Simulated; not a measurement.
# V2Rb2Br6, a composed functional: a self-consistent calculation at fixed positions

Program: an electronic-structure code (development build), plane waves with its own PAW datasets. The cell is a slab in vacuum. It was generated, and needn't be a real material.

## Input

Lengths are in Å, energies in eV and positions fractional. Keys for the starting density, mixing and convergence are left out.

```yaml
crystal:
  lattice:
    - [7.403811, 0.0, 0.0]
    - [3.658643, 9.093625, 0.0]
    - [0.0, 0.0, 19.98069595]
  atoms:
    - { symbol: V, position: [0.908202, 0.125053, 0.43901353] }
    - { symbol: V, position: [0.810275, 0.376525, 0.54489188] }
    - { symbol: Rb, position: [0.594104, 0.830069, 0.46685365] }
    - { symbol: Rb, position: [0.313012, 0.411434, 0.43200732] }
    - { symbol: Br, position: [0.144563, 0.186832, 0.52245075] }
    - { symbol: Br, position: [0.988323, 0.577131, 0.56766323] }
    - { symbol: Br, position: [0.82963, 0.404289, 0.42541061] }
    - { symbol: Br, position: [0.442649, 0.586616, 0.57458939] }
    - { symbol: Br, position: [0.673416, 0.139436, 0.52757417] }
    - { symbol: Br, position: [0.07302, 0.850856, 0.44760927] }
kpoints:
  mp_grid: { grid: [3, 2, 1], shift: [0.5, 0.5, 0.0] }
magnetization:
  spin_polarized: false
scf:
  occupations: { method: fermi_dirac }
  lower_state_search: "off"
hamiltonian:
  pseudopotentials: { kind: paw }
  xc: { exchange: { pbe: 0.54, b88: 0.46 }, correlation: lda }
efield:
  axis: 3
  dipole_correction: true
  amplitude: 0.055
basis:
  ecutwfc: 420
```

## Result

- Free energy: -29487.5453 eV per cell, -2948.7545 eV per atom (its zero depends on the PAW datasets)
- Energy extrapolated to zero smearing: -29487.2915 eV per cell
- Valence electrons: 86
- k-points at the start of the run: 3
- Spin: not polarised

Electrons near each atom are the smooth valence density's integral over a sphere (radii in Å: V 1.40, Rb 1.40, Br 1.40). The spheres may overlap, only waves up to 11 Å⁻¹ are summed, and the values aren't ionic charges.

| Atom | Electrons |
|---|---|
| V 1 | 11.95 |
| V 2 | 11.82 |
| Rb 3 | 7.43 |
| Rb 4 | 7.44 |
| Br 5 | 6.15 |
| Br 6 | 6.04 |
| Br 7 | 6.21 |
| Br 8 | 6.03 |
| Br 9 | 6.13 |
| Br 10 | 6.10 |

Long-wave Fourier components of the smooth valence density, as the integral over the cell of the density times exp(-iG·r), in electrons:

| h k l | d, Å | Re | Im |
|---|---|---|---|
| 0 0 1 | 19.981 | -79.4 | -3.69 |
| 0 0 2 | 9.990 | 61.6 | 6.27 |
| 0 1 0 | 9.094 | -9.21 | -17.1 |
| 0 1 1 | 8.277 | 5.19 | 9.93 |
| 0 1 -1 | 8.277 | 9.70 | 22.4 |
| 1 0 0 | 6.869 | 14.8 | 15.9 |
| 1 1 0 | 6.846 | 14.0 | -10.7 |
| 0 1 2 | 6.725 | 0.23 | -2.25 |
| 0 1 -2 | 6.725 | -5.98 | -24.7 |
| 0 0 3 | 6.660 | -38.0 | -7.10 |
| 1 0 1 | 6.496 | -14.0 | -18.3 |
| 1 0 -1 | 6.496 | -13.1 | -11.9 |
| 1 1 1 | 6.476 | -10.8 | 7.34 |
| 1 1 -1 | 6.476 | -14.3 | 13.2 |

This state isn't known to be the ground state.
